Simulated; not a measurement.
# I2Rh2Br2, a composed functional: a self-consistent calculation at fixed positions

Program: an electronic-structure code (development build), plane waves with its own PAW datasets. The cell is a known structure type with other elements put in, at an estimated volume. It was generated, and needn't be a real material.

## Input

Lengths are in Å, energies in eV and positions fractional. Keys for the starting density, mixing and convergence are left out.

```yaml
crystal:
  lattice:
    - [4.301511, 0.0, 0.0]
    - [0.0, 3.727976, 0.0]
    - [0.0, 0.0, 8.550113]
  atoms:
    - { symbol: I, position: [0.0, 0.5, 0.121] }
    - { symbol: I, position: [0.5, 0.0, 0.879] }
    - { symbol: Rh, position: [0.0, 0.0, 0.97] }
    - { symbol: Rh, position: [0.5, 0.5, 0.03] }
    - { symbol: Br, position: [0.0, 0.0, 0.345] }
    - { symbol: Br, position: [0.5, 0.5, 0.655] }
kpoints:
  mp_grid: { grid: [4, 5, 2], shift: [0.5, 0.0, 0.5] }
magnetization:
  spin_polarized: false
scf:
  occupations: { method: fermi_dirac, width: 0.0653 }
  lower_state_search: "off"
hamiltonian:
  pseudopotentials: { kind: paw }
  xc:
    exchange: { pbe: { weight: 1.0, kappa: 0.616, mu: 0.1988 } }
    correlation: lda
basis:
  ecutwfc: 420
```

## Result

- Free energy: -33574.3336 eV per cell, -5595.7223 eV per atom (its zero depends on the PAW datasets)
- Energy extrapolated to zero smearing: -33574.3099 eV per cell
- Valence electrons: 82
- k-points at the start of the run: 6
- Spin: not polarised

Electrons near each atom are the smooth valence density's integral over a sphere (radii in Å: I 1.40, Rh 1.40, Br 1.40). The spheres may overlap, only waves up to 11 Å⁻¹ are summed, and the values aren't ionic charges.

| Atom | Electrons |
|---|---|
| I 1 | 16.10 |
| I 2 | 16.10 |
| Rh 3 | 17.56 |
| Rh 4 | 17.56 |
| Br 5 | 6.19 |
| Br 6 | 6.19 |

Long-wave Fourier components of the smooth valence density, as its integral over the cell times exp(-iG·r), in electrons:

| h k l | d, Å | Re | Im |
|---|---|---|---|
| 0 0 1 | 8.550 | 46.8 | 0.00 |
| 0 0 2 | 4.275 | 23.0 | 0.00 |
| 1 0 1 | 3.843 | 0.00 | -18.5 |
| 1 0 -1 | 3.843 | 0.00 | 18.5 |
| 0 1 1 | 3.417 | 0.00 | 13.8 |
| 0 1 -1 | 3.417 | 0.00 | -13.8 |
| 1 0 2 | 3.032 | 0.00 | -6.90 |
| 1 0 -2 | 3.032 | 0.00 | 6.90 |
| 0 0 3 | 2.850 | 10.2 | 0.00 |
| 1 1 0 | 2.817 | 6.60 | 0.00 |
| 1 -1 0 | 2.817 | 6.60 | 0.00 |
| 0 1 2 | 2.810 | 0.00 | 31.3 |
| 0 1 -2 | 2.810 | 0.00 | -31.3 |
| 1 1 1 | 2.676 | 3.57 | 0.00 |

This state isn't known to be the ground state.
